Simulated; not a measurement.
# Ge2O10Li2Ta2, PBE: a self-consistent calculation at fixed positions

Program: an electronic-structure code (development build), plane waves with its own PAW datasets. The cell matches entry 1535358 of the Crystallography Open Database, at 1.021 times its volume per atom.

## Input

Lengths are in Å, energies in eV and positions fractional. Keys for the starting density, mixing and convergence are left out.

```yaml
crystal:
  lattice:
    - [3.820945, 4.09333, 0.0]
    - [3.820945, -4.09333, 0.0]
    - [3.729119, 0.0, -6.577795]
  atoms:
    - { symbol: Ge, position: [0.3603, 0.6397, 0.75] }
    - { symbol: Ge, position: [0.6397, 0.3603, 0.25] }
    - { symbol: O, position: [0.7018, 0.6972, 0.6474] }
    - { symbol: O, position: [0.3028, 0.2982, 0.8526] }
    - { symbol: O, position: [0.2982, 0.3028, 0.3526] }
    - { symbol: O, position: [0.6972, 0.7018, 0.1474] }
    - { symbol: O, position: [0.2398, 0.7666, 0.9359] }
    - { symbol: O, position: [0.2334, 0.7602, 0.5641] }
    - { symbol: O, position: [0.7602, 0.2334, 0.0641] }
    - { symbol: O, position: [0.7666, 0.2398, 0.4359] }
    - { symbol: O, position: [0.0688, 0.9312, 0.25] }
    - { symbol: O, position: [0.9312, 0.0688, 0.75] }
    - { symbol: Li, position: [0.292, 0.708, 0.25] }
    - { symbol: Li, position: [0.708, 0.292, 0.75] }
    - { symbol: Ta, position: [0.0, 0.0, 0.0] }
    - { symbol: Ta, position: [1.0, 0.0, 0.5] }
kpoints:
  mp_grid: { grid: [4, 4, 3], shift: [0.0, 0.0, 0.0] }
magnetization:
  spin_polarized: false
scf:
  occupations: { method: fermi_dirac }
  lower_state_search: "off"
hamiltonian:
  pseudopotentials: { kind: paw }
  xc: pbe
basis:
  ecutwfc: 420
```

## Result

- Free energy: -34550.3499 eV per cell, -2159.3969 eV per atom (its zero depends on the PAW datasets)
- Energy extrapolated to zero smearing: -34550.3499 eV per cell
- Valence electrons: 120
- k-points at the start of the run: 17
- Spin: not polarised

Electrons near each atom are the smooth valence density's integral over a sphere (radii in Å: Ge 1.40, O 0.95, Li 1.40, Ta 1.40). The spheres may overlap, only waves up to 11 Å⁻¹ are summed, and the values aren't ionic charges.

| Atom | Electrons |
|---|---|
| Ge 1 | 14.96 |
| Ge 2 | 14.96 |
| O 3 | 5.80 |
| O 4 | 5.80 |
| O 5 | 5.80 |
| O 6 | 5.80 |
| O 7 | 5.80 |
| O 8 | 5.80 |
| O 9 | 5.80 |
| O 10 | 5.80 |
| O 11 | 5.83 |
| O 12 | 5.83 |
| Li 13 | 3.23 |
| Li 14 | 3.23 |
| Ta 15 | 11.76 |
| Ta 16 | 11.76 |

Long-wave Fourier components of the smooth valence density, as its integral over the cell times exp(-iG·r), in electrons:

| h k l | d, Å | Re | Im |
|---|---|---|---|
| 0 1 0 | 5.161 | 8.14 | 0.00 |
| 1 0 0 | 5.161 | 8.14 | 0.00 |
| 0 1 1 | 5.123 | -16.8 | 0.00 |
| 1 0 1 | 5.123 | 16.8 | 0.00 |
| 1 -1 0 | 4.093 | 16.4 | 0.00 |
| 1 -1 1 | 3.475 | -23.7 | 0.00 |
| 1 -1 -1 | 3.475 | 23.7 | 0.00 |
| 0 1 -1 | 3.466 | 15.7 | 0.00 |
| 1 0 -1 | 3.466 | -15.7 | 0.00 |
| 0 1 2 | 3.432 | 40.2 | 0.00 |
| 1 0 2 | 3.432 | 40.2 | 0.00 |
| 1 1 0 | 3.324 | 51.1 | 0.00 |
| 0 0 2 | 3.289 | -11.4 | 0.00 |
| 1 1 2 | 3.284 | -12.1 | 0.00 |

This state isn't known to be the ground state.
